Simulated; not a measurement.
# Zr4Si2S2, r2SCAN: a self-consistent calculation at fixed positions

Program: an electronic-structure code (development build), plane waves with its own PAW datasets. The cell is a known structure type with other elements put in, at an estimated volume. It was generated, and needn't be a real material.

## Input

Lengths are in Å, energies in eV and positions fractional. Keys for the starting density, mixing and convergence are left out.

```yaml
crystal:
  lattice:
    - [1.773815, 3.072335, 0.0]
    - [-1.773815, 3.072335, 0.0]
    - [0.0, 0.0, 12.650705]
  atoms:
    - { symbol: Zr, position: [0.33333, 0.33334, 0.099] }
    - { symbol: Zr, position: [0.66666, 0.66667, 0.599] }
    - { symbol: Zr, position: [0.33333, 0.33334, 0.401] }
    - { symbol: Zr, position: [0.66667, 0.66667, 0.901] }
    - { symbol: Si, position: [0.0, 0.0, 0.0] }
    - { symbol: Si, position: [0.0, 0.0, 0.5] }
    - { symbol: S, position: [0.66667, 0.66666, 0.25] }
    - { symbol: S, position: [0.33334, 0.33333, 0.75] }
kpoints:
  mp_grid: { grid: [6, 6, 2], shift: [0.0, 0.0, 0.0] }
magnetization:
  spin_polarized: false
scf:
  occupations: { method: fermi_dirac, width: 0.0594 }
  lower_state_search: "off"
hamiltonian:
  pseudopotentials: { kind: paw }
  xc: r2scan
basis:
  ecutwfc: 500
```

## Result

- Free energy: -19876.7556 eV per cell, -2484.5945 eV per atom (its zero depends on the PAW datasets)
- Energy extrapolated to zero smearing: -19876.7456 eV per cell
- Valence electrons: 68
- k-points at the start of the run: 14
- Spin: not polarised

Electrons near each atom are the smooth valence density's integral over a sphere (radii in Å: Zr 1.40, Si 1.40, S 1.32). The spheres may overlap, only waves up to 11 Å⁻¹ are summed, and the values aren't ionic charges.

| Atom | Electrons |
|---|---|
| Zr 1 | 10.37 |
| Zr 2 | 10.37 |
| Zr 3 | 10.37 |
| Zr 4 | 10.37 |
| Si 5 | 4.59 |
| Si 6 | 4.59 |
| S 7 | 5.43 |
| S 8 | 5.43 |

Long-wave Fourier components of the smooth valence density, as its integral over the cell times exp(-iG·r), in electrons:

| h k l | d, Å | Re | Im |
|---|---|---|---|
| 0 0 2 | 6.325 | 9.22 | 0.00 |
| 0 0 4 | 3.163 | -11.1 | 0.00 |
| 0 1 0 | 3.072 | -12.3 | 0.00 |
| 1 0 0 | 3.072 | -12.3 | 0.00 |
| 1 1 0 | 3.072 | -12.3 | 0.00 |
| 0 1 1 | 2.986 | -7.29 | 0.00 |
| 0 1 -1 | 2.986 | 7.29 | 0.00 |
| 1 0 1 | 2.986 | -7.29 | 0.00 |
| 1 0 -1 | 2.986 | 7.29 | 0.00 |
| 1 1 1 | 2.986 | 7.29 | 0.00 |
| 1 1 -1 | 2.986 | -7.29 | 0.00 |
| 0 1 2 | 2.764 | 0.57 | 0.00 |
| 0 1 -2 | 2.764 | 0.57 | 0.00 |
| 1 0 2 | 2.764 | 0.57 | 0.00 |

This state isn't known to be the ground state.
